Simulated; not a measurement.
# Mg2Ni2Sb2, PBE: a self-consistent calculation at fixed positions

Program: an electronic-structure code (development build), plane waves with its own PAW datasets. The cell is a known structure type with other elements put in, then strained and with its atoms displaced. It was generated, and needn't be a real material.

## Input

Lengths are in Å, energies in eV and positions fractional. Keys for the starting density, mixing and convergence are left out.

```yaml
crystal:
  lattice:
    - [4.53338, 0.158622, -0.055784]
    - [0.158622, 4.500951, -0.026891]
    - [-0.091595, -0.044154, 7.223509]
  atoms:
    - { symbol: Mg, position: [0.010269, 0.996505, 0.991956] }
    - { symbol: Mg, position: [0.51479, 0.491906, 0.995865] }
    - { symbol: Ni, position: [0.460664, 0.990932, 0.629579] }
    - { symbol: Ni, position: [0.993412, 0.514663, 0.345378] }
    - { symbol: Sb, position: [0.493927, 0.020497, 0.216403] }
    - { symbol: Sb, position: [0.987329, 0.504599, 0.745862] }
kpoints:
  mp_grid: { grid: [4, 4, 3], shift: [0.5, 0.5, 0.0] }
magnetization:
  spin_polarized: false
scf:
  occupations: { method: fermi_dirac }
  lower_state_search: "off"
hamiltonian:
  pseudopotentials: { kind: paw }
  xc: pbe
basis:
  ecutwfc: 420
```

## Result

- Free energy: -28493.1919 eV per cell, -4748.8653 eV per atom (its zero depends on the PAW datasets)
- Energy extrapolated to zero smearing: -28493.0457 eV per cell
- Valence electrons: 86
- k-points at the start of the run: 24
- Spin: not polarised

Electrons near each atom are the smooth valence density's integral over a sphere (radii in Å: Mg 1.40, Ni 1.38, Sb 1.40). The spheres may overlap, only waves up to 11 Å⁻¹ are summed, and the values aren't ionic charges.

| Atom | Electrons |
|---|---|
| Mg 1 | 8.98 |
| Mg 2 | 8.99 |
| Ni 3 | 16.93 |
| Ni 4 | 16.95 |
| Sb 5 | 13.16 |
| Sb 6 | 13.08 |

Long-wave Fourier components of the smooth valence density, as the integral over the cell of the density times exp(-iG·r), in electrons:

| h k l | d, Å | Re | Im |
|---|---|---|---|
| 0 0 1 | 7.221 | -0.52 | -0.69 |
| 1 0 0 | 4.524 | 0.45 | -2.49 |
| 0 1 0 | 4.492 | -0.03 | 0.94 |
| 1 0 -1 | 3.877 | -2.93 | 4.05 |
| 0 1 -1 | 3.833 | 1.76 | -4.43 |
| 0 1 1 | 3.796 | -0.49 | 0.72 |
| 1 0 1 | 3.792 | 1.00 | 0.37 |
| 0 0 2 | 3.611 | -10.4 | -4.52 |
| 1 1 0 | 3.305 | -32.0 | -3.78 |
| 1 -1 0 | 3.082 | -30.9 | -8.59 |
| 1 1 -1 | 3.035 | 24.3 | -0.12 |
| 1 1 1 | 2.977 | 33.6 | 4.06 |
| 1 0 -2 | 2.856 | -0.95 | -28.8 |
| 1 -1 -1 | 2.844 | 28.4 | -0.83 |

This state isn't known to be the ground state. Spin polarisation was switched off, and a magnetic state may lie much lower.
